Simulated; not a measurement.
# Ir2Ge2Sm, PBE: a self-consistent calculation at fixed positions

Program: an electronic-structure code (development build), plane waves with its own PAW datasets. The cell is a known structure type with other elements put in, then strained and with its atoms displaced. It was generated, and needn't be a real material.

## Input

Lengths are in Å, energies in eV and positions fractional. Keys for the starting density, mixing and convergence are left out.

```yaml
crystal:
  lattice:
    - [-0.049527, 3.933728, -0.042559]
    - [4.188027, -0.049527, 0.042391]
    - [2.017, 1.994559, -4.959383]
  atoms:
    - { symbol: Ir, position: [0.706006, 0.264311, 0.501044] }
    - { symbol: Ir, position: [0.244499, 0.792287, 0.476328] }
    - { symbol: Ge, position: [0.379103, 0.378863, 0.257535] }
    - { symbol: Ge, position: [0.598681, 0.575534, 0.757942] }
    - { symbol: Sm, position: [0.974139, 0.059894, 0.9777] }
kpoints:
  mp_grid: { grid: [5, 5, 4], shift: [0.5, 0.5, 0.0] }
magnetization:
  spin_polarized: false
scf:
  occupations: { method: fermi_dirac }
  lower_state_search: "off"
hamiltonian:
  pseudopotentials: { kind: paw }
  xc: pbe
basis:
  ecutwfc: 420
```

## Result

- Free energy: -40702.3475 eV per cell, -8140.4695 eV per atom (its zero depends on the PAW datasets)
- Energy extrapolated to zero smearing: -40701.9644 eV per cell
- Valence electrons: 78
- k-points at the start of the run: 51
- Spin: not polarised

Electrons near each atom are the smooth valence density's integral over a sphere (radii in Å: Ir 1.40, Ge 1.40, Sm 1.40). The spheres may overlap, only waves up to 11 Å⁻¹ are summed, and the values aren't ionic charges.

| Atom | Electrons |
|---|---|
| Ir 1 | 16.55 |
| Ir 2 | 16.34 |
| Ge 3 | 14.10 |
| Ge 4 | 13.80 |
| Sm 5 | 13.84 |

Long-wave Fourier components of the smooth valence density, as its integral over the cell times exp(-iG·r), in electrons:

| h k l | d, Å | Re | Im |
|---|---|---|---|
| 0 0 1 | 4.958 | -15.2 | -0.23 |
| 0 1 0 | 3.885 | -5.61 | -6.94 |
| 0 1 1 | 3.829 | -2.50 | -3.71 |
| 1 0 1 | 3.682 | -2.79 | 3.03 |
| 1 0 0 | 3.629 | -9.14 | 0.08 |
| 1 -1 0 | 2.901 | 7.79 | -3.49 |
| 1 1 1 | 2.832 | 7.29 | 1.45 |
| 0 1 -1 | 2.620 | 13.8 | -1.04 |
| 0 1 2 | 2.569 | 20.4 | -0.03 |
| 1 0 2 | 2.557 | 20.6 | 2.92 |
| 1 -1 1 | 2.537 | 22.0 | 10.9 |
| 1 0 -1 | 2.504 | 21.1 | 1.71 |
| 0 0 2 | 2.479 | 5.00 | 5.84 |
| 1 -1 -1 | 2.472 | 20.4 | 6.88 |

This state isn't known to be the ground state.
